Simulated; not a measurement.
# ErNi2Si2, PBE: a self-consistent calculation at fixed positions

Program: an electronic-structure code (development build), plane waves with its own PAW datasets. The cell matches entry 2211527 of the Crystallography Open Database, at 1.003 times its volume per atom.

## Input

Lengths are in Å, energies in eV and positions fractional. Keys for the starting density, mixing and convergence are left out.

```yaml
crystal:
  lattice:
    - [-1.97352113, 1.97352113, 4.77627049]
    - [1.97352113, -1.97352113, 4.77627049]
    - [1.97352113, 1.97352113, -4.77627049]
  atoms:
    - { symbol: Er, position: [0.0, 0.0, 0.0] }
    - { symbol: Ni, position: [0.75, 0.25, 0.5] }
    - { symbol: Ni, position: [0.25, 0.75, 0.5] }
    - { symbol: Si, position: [0.3745, 0.3745, 0.0] }
    - { symbol: Si, position: [0.6255, 0.6255, 0.0] }
kpoints:
  mp_grid: { grid: [5, 5, 6], shift: [0.0, 0.0, 0.0] }
magnetization:
  spin_polarized: true
scf:
  occupations: { method: tetrahedron }
hamiltonian:
  pseudopotentials: { kind: paw }
  xc: pbe
basis:
  ecutwfc: 420
```

## Result

- Free energy: -25042.2361 eV per cell, -5008.4472 eV per atom (its zero depends on the PAW datasets)
- Valence electrons: 66
- k-points at the start of the run: 76 (the crystal's symmetry wasn't imposed)
- Spin: collinear
- Total spin moment of the cell: about 2.4 μB

Electrons near each atom are the smooth valence density's integral over a sphere (radii in Å: Er 1.40, Ni 1.38, Si 1.40). The spheres may overlap, only waves up to 11 Å⁻¹ are summed, and the values aren't ionic charges. The spin moments are the program's own, from other spheres that don't overlap.

| Atom | Electrons | Spin moment, μB |
|---|---|---|
| Er 1 | 19.98 | 2.65 |
| Ni 2 | 18.02 | -0.09 |
| Ni 3 | 18.02 | -0.09 |
| Si 4 | 3.78 | -0.01 |
| Si 5 | 3.78 | -0.01 |

Long-wave Fourier components of the smooth valence density, as its integral over the cell times exp(-iG·r), in electrons:

| h k l | d, Å | Re | Im |
|---|---|---|---|
| 1 1 -1 | 4.776 | -13.8 | 0.00 |
| 0 1 0 | 3.648 | 13.8 | 0.00 |
| 0 1 -1 | 3.648 | 13.8 | 0.00 |
| 1 0 0 | 3.648 | 13.8 | 0.00 |
| 1 0 -1 | 3.648 | 13.8 | 0.00 |
| 0 0 1 | 2.791 | -10.8 | 0.00 |
| 1 -1 0 | 2.791 | -10.8 | 0.00 |
| 1 2 -1 | 2.478 | 13.3 | 0.00 |
| 1 2 -2 | 2.478 | 13.3 | 0.00 |
| 2 1 -1 | 2.478 | 13.3 | 0.00 |
| 2 1 -2 | 2.478 | 13.3 | 0.00 |
| 0 2 -1 | 2.410 | 36.2 | 0.00 |
| 1 1 0 | 2.410 | 36.2 | 0.00 |
| 1 1 -2 | 2.410 | 36.2 | 0.00 |

This state isn't known to be the ground state. An open f shell has many self-consistent states, and a run often ends in a higher one.
